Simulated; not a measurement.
# O6B2Cl6P2, r2SCAN: a self-consistent calculation at fixed positions

Program: an electronic-structure code (development build), plane waves with its own PAW datasets. The cell is a known structure type with other elements put in, then strained and with its atoms displaced. It was generated, and needn't be a real material.

## Input

Lengths are in Å, energies in eV and positions fractional. Keys for the starting density, mixing and convergence are left out.

```yaml
crystal:
  lattice:
    - [2.443334, 4.204893, 0.175248]
    - [-2.669911, 4.335707, 0.148167]
    - [0.066476, 0.458359, 12.399282]
  atoms:
    - { symbol: O, position: [0.539563, 0.489043, 0.24767] }
    - { symbol: O, position: [0.492288, 0.036996, 0.747308] }
    - { symbol: O, position: [0.954485, 0.525927, 0.2502] }
    - { symbol: O, position: [0.502221, 0.479228, 0.747492] }
    - { symbol: O, position: [0.534964, 0.933121, 0.252611] }
    - { symbol: O, position: [0.044932, 0.486697, 0.748571] }
    - { symbol: B, position: [0.332833, 0.338142, 0.753767] }
    - { symbol: B, position: [0.67777, 0.652813, 0.258498] }
    - { symbol: Cl, position: [0.316909, 0.341948, 0.092379] }
    - { symbol: Cl, position: [0.674455, 0.669, 0.602562] }
    - { symbol: Cl, position: [0.337226, 0.306446, 0.398191] }
    - { symbol: Cl, position: [0.65684, 0.666443, 0.909595] }
    - { symbol: Cl, position: [0.003118, 0.994704, 0.254843] }
    - { symbol: Cl, position: [0.991729, 0.011134, 0.747018] }
    - { symbol: P, position: [0.996113, 0.027557, 0.002906] }
    - { symbol: P, position: [0.985257, 0.03383, 0.497316] }
kpoints:
  mp_grid: { grid: [4, 4, 2], shift: [0.5, 0.0, 0.0] }
magnetization:
  spin_polarized: false
scf:
  occupations: { method: fermi_dirac }
  lower_state_search: "off"
hamiltonian:
  pseudopotentials: { kind: paw }
  xc: r2scan
basis:
  ecutwfc: 500
```

## Result

- Free energy: -11722.5905 eV per cell, -732.6619 eV per atom (its zero depends on the PAW datasets)
- Energy extrapolated to zero smearing: -11722.3986 eV per cell
- Valence electrons: 94
- k-points at the start of the run: 16
- Spin: not polarised

Electrons near each atom are the smooth valence density's integral over a sphere (radii in Å: O 0.95, B 1.15, Cl 1.28, P 1.39). The spheres may overlap, only waves up to 11 Å⁻¹ are summed, and the values aren't ionic charges.

| Atom | Electrons |
|---|---|
| O 1 | 5.71 |
| O 2 | 5.67 |
| O 3 | 5.88 |
| O 4 | 5.70 |
| O 5 | 5.78 |
| O 6 | 5.81 |
| B 7 | 6.30 |
| B 8 | 7.15 |
| Cl 9 | 5.94 |
| Cl 10 | 5.92 |
| Cl 11 | 5.93 |
| Cl 12 | 5.93 |
| Cl 13 | 5.87 |
| Cl 14 | 5.86 |
| P 15 | 3.40 |
| P 16 | 3.44 |

Long-wave Fourier components of the smooth valence density, as its integral over the cell times exp(-iG·r), in electrons:

| h k l | d, Å | Re | Im |
|---|---|---|---|
| 0 0 1 | 12.372 | -0.14 | -0.21 |
| 0 0 2 | 6.186 | -34.6 | -0.05 |
| 0 1 0 | 4.486 | -7.22 | -1.16 |
| 1 0 0 | 4.282 | -6.80 | 2.54 |
| 1 1 0 | 4.257 | -7.77 | -1.23 |
| 0 1 1 | 4.255 | -2.80 | 0.39 |
| 0 1 -1 | 4.180 | 0.04 | 0.42 |
| 0 0 3 | 4.124 | 3.33 | -0.25 |
| 1 1 1 | 4.122 | 1.60 | 0.44 |
| 1 0 1 | 4.109 | -1.54 | -1.26 |
| 1 0 -1 | 3.986 | 0.94 | -0.08 |
| 1 1 -1 | 3.935 | -0.43 | -0.60 |
| 0 1 2 | 3.680 | 5.36 | 0.20 |
| 1 1 2 | 3.637 | 4.09 | -0.80 |

This state isn't known to be the ground state.
